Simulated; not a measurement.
# PbF2, r2SCAN: a self-consistent calculation at fixed positions

Program: an electronic-structure code (development build), plane waves with its own PAW datasets. The system is an isolated atom, molecule or cluster in a periodic box.

## Input

Lengths are in Å, energies in eV and positions fractional. Keys for the starting density, mixing and convergence are left out.

```yaml
crystal:
  lattice:
    - [10.958243, 0.0, 0.0]
    - [0.0, 12.218721, 0.0]
    - [0.0, 0.0, 11.022602]
  atoms:
    - { symbol: Pb, position: [0.433185858, 0.527670534, 0.490528236] }
    - { symbol: F, position: [0.566814142, 0.611501414, 0.430656582] }
    - { symbol: F, position: [0.503342418, 0.388498586, 0.569343418] }
kpoints:
  mp_grid: { grid: [1, 1, 1], shift: [0.0, 0.0, 0.0] }
magnetization:
  spin_polarized: false
scf:
  occupations: { method: fermi_dirac }
  lower_state_search: "off"
hamiltonian:
  pseudopotentials: { kind: paw }
  xc: r2scan
basis:
  ecutwfc: 500
```

## Result

- Free energy: -13539.6287 eV per cell, -4513.2096 eV per atom (its zero depends on the PAW datasets)
- Energy extrapolated to zero smearing: -13539.6287 eV per cell
- Valence electrons: 28
- k-points at the start of the run: 1
- Spin: not polarised

Electrons near each atom are the smooth valence density's integral over a sphere (radii in Å: Pb 1.40, F 0.96). The spheres may overlap, only waves up to 11 Å⁻¹ are summed, and the values aren't ionic charges.

| Atom | Electrons |
|---|---|
| Pb 1 | 12.18 |
| F 2 | 6.77 |
| F 3 | 6.70 |

Long-wave Fourier components of the smooth valence density, as its integral over the cell times exp(-iG·r), in electrons:

| h k l | d, Å | Re | Im |
|---|---|---|---|
| 0 1 0 | 12.219 | -23.6 | 2.17 |
| 0 0 1 | 11.023 | -25.7 | -0.73 |
| 1 0 0 | 10.958 | -25.2 | -2.10 |
| 0 1 1 | 8.184 | 25.8 | -1.39 |
| 0 1 -1 | 8.184 | 17.7 | -2.76 |
| 1 1 0 | 8.158 | 20.3 | 1.14 |
| 1 -1 0 | 8.158 | 22.1 | 4.09 |
| 1 0 1 | 7.771 | 24.0 | 2.60 |
| 1 0 -1 | 7.771 | 22.3 | 1.85 |
| 1 1 1 | 6.557 | -23.1 | -0.87 |
| 1 1 -1 | 6.557 | -14.4 | -1.57 |
| 1 -1 1 | 6.557 | -17.1 | -5.25 |
| 1 -1 -1 | 6.557 | -23.4 | -2.95 |
| 0 2 0 | 6.109 | 12.9 | -3.84 |

This state isn't known to be the ground state.
